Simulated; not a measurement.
# N4Ba2Nb2, PBE: a self-consistent calculation at fixed positions

Program: an electronic-structure code (development build), plane waves with its own PAW datasets. The cell is a known structure type with other elements put in, then strained and with its atoms displaced. It was generated, and needn't be a real material.

## Input

Lengths are in Å, energies in eV and positions fractional. Keys for the starting density, mixing and convergence are left out.

```yaml
crystal:
  lattice:
    - [3.03649, 4.850482, 0.095821]
    - [3.022291, -4.841622, -0.030838]
    - [-0.053879, -0.065535, -5.210573]
  atoms:
    - { symbol: "N", position: [0.314103, 0.150465, 0.746148] }
    - { symbol: "N", position: [0.664739, 0.836363, 0.257027] }
    - { symbol: "N", position: [0.163078, 0.340046, 0.234607] }
    - { symbol: "N", position: [0.843428, 0.682698, 0.721155] }
    - { symbol: Ba, position: [0.364531, 0.674933, 0.760444] }
    - { symbol: Ba, position: [0.662604, 0.347474, 0.243479] }
    - { symbol: Nb, position: [0.01395, 0.022492, 0.994232], spin: 1, spin_axis: [1.0, 0.0, 0.0] }
    - { symbol: Nb, position: [0.005996, 0.01504, 0.500081], spin: 1, spin_axis: [-0.5, 0.86602, 0.0] }
kpoints:
  mp_grid: { grid: [4, 4, 4], shift: [0.5, 0.5, 0.5] }
magnetization:
  noncollinear: true
  spin_orbit: false
scf:
  occupations: { method: fermi_dirac, width: 0.1408 }
hamiltonian:
  pseudopotentials: { kind: paw }
  xc: pbe
basis:
  ecutwfc: 420
```

## Result

- Free energy: -22542.6013 eV per cell, -2817.8252 eV per atom (its zero depends on the PAW datasets)
- Energy extrapolated to zero smearing: -22542.5029 eV per cell
- Valence electrons: 66
- k-points at the start of the run: 32
- Spin: spinor wavefunctions, with every site's spin moment under 0.01 μB

Electrons near each atom are the smooth valence density's integral over a sphere (radii in Å: N 1.02, Ba 1.40, Nb 1.40). The spheres may overlap, only waves up to 11 Å⁻¹ are summed, and the values aren't ionic charges.

| Atom | Electrons |
|---|---|
| N 1 | 4.85 |
| N 2 | 4.68 |
| N 3 | 4.76 |
| N 4 | 4.73 |
| Ba 5 | 7.40 |
| Ba 6 | 7.40 |
| Nb 7 | 11.71 |
| Nb 8 | 11.84 |

Long-wave Fourier components of the smooth valence density, as its integral over the cell times exp(-iG·r), in electrons:

| h k l | d, Å | Re | Im |
|---|---|---|---|
| 0 0 1 | 5.208 | 0.01 | 0.32 |
| 1 0 0 | 5.142 | 13.0 | -0.93 |
| 0 1 0 | 5.131 | 13.8 | -1.33 |
| 1 -1 0 | 4.845 | 23.5 | 1.52 |
| 1 0 -1 | 3.718 | -8.55 | -1.74 |
| 0 1 -1 | 3.663 | 7.90 | -3.00 |
| 0 1 1 | 3.647 | -8.58 | 0.29 |
| 1 0 1 | 3.603 | 7.43 | -1.19 |
| 1 -1 -1 | 3.594 | -5.74 | 0.05 |
| 1 -1 1 | 3.503 | 4.76 | 1.87 |
| 1 1 0 | 3.029 | 6.52 | -3.67 |
| 2 -1 0 | 2.853 | 19.0 | -1.11 |
| 1 -2 0 | 2.847 | 18.9 | 1.67 |
| 1 1 -1 | 2.643 | -0.19 | -1.01 |

This state isn't known to be the ground state.
